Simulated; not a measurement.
# Pb6B2P4, a composed functional: a self-consistent calculation at fixed positions

Program: an electronic-structure code (development build), plane waves with its own PAW datasets. The cell is a known structure type with other elements put in, at an estimated volume. It was generated, and needn't be a real material.

## Input

Lengths are in Å, energies in eV and positions fractional. Keys for the starting density, mixing and convergence are left out.

```yaml
crystal:
  lattice:
    - [4.53724, 4.310427, 0.0]
    - [4.53724, -4.310427, 0.0]
    - [3.128641, 0.0, -8.156768]
  atoms:
    - { symbol: Pb, position: [0.15584, 0.25552, 0.51826] }
    - { symbol: Pb, position: [0.74448, 0.84416, 0.98174] }
    - { symbol: Pb, position: [0.84416, 0.74448, 0.48174] }
    - { symbol: Pb, position: [0.25552, 0.15584, 0.01826] }
    - { symbol: B, position: [0.71851, 0.28149, 0.75] }
    - { symbol: B, position: [0.28149, 0.71851, 0.25] }
    - { symbol: Pb, position: [0.34576, 0.65424, 0.75] }
    - { symbol: Pb, position: [0.65424, 0.34576, 0.25] }
    - { symbol: P, position: [0.59556, 0.15006, 0.64501] }
    - { symbol: P, position: [0.84994, 0.40444, 0.85499] }
    - { symbol: P, position: [0.40444, 0.84994, 0.35499] }
    - { symbol: P, position: [0.15006, 0.59556, 0.14501] }
kpoints:
  mp_grid: { grid: [3, 3, 3], shift: [0.0, 0.0, 0.0] }
magnetization:
  spin_polarized: false
scf:
  occupations: { method: gaussian, width: 0.1026 }
  lower_state_search: "off"
hamiltonian:
  pseudopotentials: { kind: paw }
  xc:
    exchange: { pbe: { weight: 1.0, kappa: 0.542, mu: 0.2637 } }
    correlation: lda
basis:
  ecutwfc: 420
```

## Result

- Free energy: -75766.8160 eV per cell, -6313.9013 eV per atom (its zero depends on the PAW datasets)
- Energy extrapolated to zero smearing: -75766.7924 eV per cell
- Valence electrons: 110
- k-points at the start of the run: 10
- Spin: not polarised

Electrons near each atom are the smooth valence density's integral over a sphere (radii in Å: Pb 1.40, B 1.15, P 1.39). The spheres may overlap, only waves up to 11 Å⁻¹ are summed, and the values aren't ionic charges.

| Atom | Electrons |
|---|---|
| Pb 1 | 11.89 |
| Pb 2 | 11.89 |
| Pb 3 | 11.89 |
| Pb 4 | 11.89 |
| B 5 | 3.33 |
| B 6 | 3.33 |
| Pb 7 | 11.91 |
| Pb 8 | 11.91 |
| P 9 | 4.71 |
| P 10 | 4.71 |
| P 11 | 4.71 |
| P 12 | 4.71 |

Long-wave Fourier components of the smooth valence density, as its integral over the cell times exp(-iG·r), in electrons:

| h k l | d, Å | Re | Im |
|---|---|---|---|
| 0 1 0 | 6.043 | -3.85 | 0.00 |
| 1 0 0 | 6.043 | -3.85 | 0.00 |
| 0 1 1 | 5.586 | 1.46 | 0.00 |
| 1 0 1 | 5.586 | -1.46 | 0.00 |
| 0 1 -1 | 4.353 | 11.5 | 0.00 |
| 1 0 -1 | 4.353 | -11.5 | 0.00 |
| 1 -1 0 | 4.310 | 9.48 | 0.00 |
| 1 1 0 | 4.236 | -9.86 | 0.00 |
| 0 0 2 | 4.078 | 11.3 | 0.00 |
| 0 1 2 | 3.870 | 12.1 | 0.00 |
| 1 0 2 | 3.870 | 12.1 | 0.00 |
| 1 -1 1 | 3.811 | -15.2 | 0.00 |
| 1 -1 -1 | 3.811 | 15.2 | 0.00 |
| 1 1 2 | 3.667 | -45.2 | 0.00 |

This state isn't known to be the ground state.
